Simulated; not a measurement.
# Sn2Lu2Au2, a composed functional: a self-consistent calculation at fixed positions

Program: an electronic-structure code (development build), plane waves with its own PAW datasets. The cell is a slab in vacuum. It was generated, and needn't be a real material.

## Input

Lengths are in Å, energies in eV and positions fractional. Keys for the starting density, mixing and convergence are left out.

```yaml
crystal:
  lattice:
    - [4.664644, 0.0, 0.0]
    - [2.523793, 3.928673, 0.0]
    - [0.0, 0.0, 15.0873]
  atoms:
    - { symbol: Sn, position: [0.331368, 0.238768, 0.191853] }
    - { symbol: Sn, position: [0.690133, 0.527012, 0.449977] }
    - { symbol: Lu, position: [0.673206, 0.619449, 0.104831] }
    - { symbol: Lu, position: [0.995057, 0.875599, 0.341874] }
    - { symbol: Au, position: [0.282549, 0.328842, 0.026386] }
    - { symbol: Au, position: [0.67171, 0.533376, 0.271673] }
kpoints:
  mp_grid: { grid: [5, 5, 1], shift: [0.0, 0.5, 0.0] }
magnetization:
  spin_polarized: false
scf:
  occupations: { method: fermi_dirac }
  lower_state_search: "off"
hamiltonian:
  pseudopotentials: { kind: paw }
  xc: { exchange: { rpbe: 0.81, slater: 0.19 }, correlation: pbe }
basis:
  ecutwfc: 420
```

## Result

- Free energy: -67525.6347 eV per cell, -11254.2725 eV per atom (its zero depends on the PAW datasets)
- Energy extrapolated to zero smearing: -67525.5532 eV per cell
- Valence electrons: 116
- k-points at the start of the run: 13
- Spin: not polarised

Electrons near each atom are the smooth valence density's integral over a sphere (radii in Å: Sn 1.40, Lu 1.40, Au 1.40). The spheres may overlap, only waves up to 11 Å⁻¹ are summed, and the values aren't ionic charges.

| Atom | Electrons |
|---|---|
| Sn 1 | 12.52 |
| Sn 2 | 12.21 |
| Lu 3 | 23.08 |
| Lu 4 | 22.85 |
| Au 5 | 17.92 |
| Au 6 | 18.17 |

Long-wave Fourier components of the smooth valence density, as its integral over the cell times exp(-iG·r), in electrons:

| h k l | d, Å | Re | Im |
|---|---|---|---|
| 0 0 1 | 15.087 | 13.7 | -73.9 |
| 0 0 2 | 7.544 | -3.11 | -3.23 |
| 0 0 3 | 5.029 | 16.1 | -19.9 |
| 1 1 0 | 4.096 | -5.81 | -14.9 |
| 1 1 1 | 3.953 | -38.6 | -3.49 |
| 1 1 -1 | 3.953 | -17.1 | 1.29 |
| 0 1 0 | 3.929 | -30.0 | 9.37 |
| 1 0 0 | 3.925 | -7.52 | 17.0 |
| 0 1 1 | 3.802 | -2.25 | -0.34 |
| 0 1 -1 | 3.802 | -25.7 | -28.5 |
| 1 0 1 | 3.798 | -1.96 | -11.6 |
| 1 0 -1 | 3.798 | -33.4 | -15.4 |
| 0 0 4 | 3.772 | -3.13 | -20.4 |
| 1 1 2 | 3.600 | -27.6 | 28.2 |

This state isn't known to be the ground state.
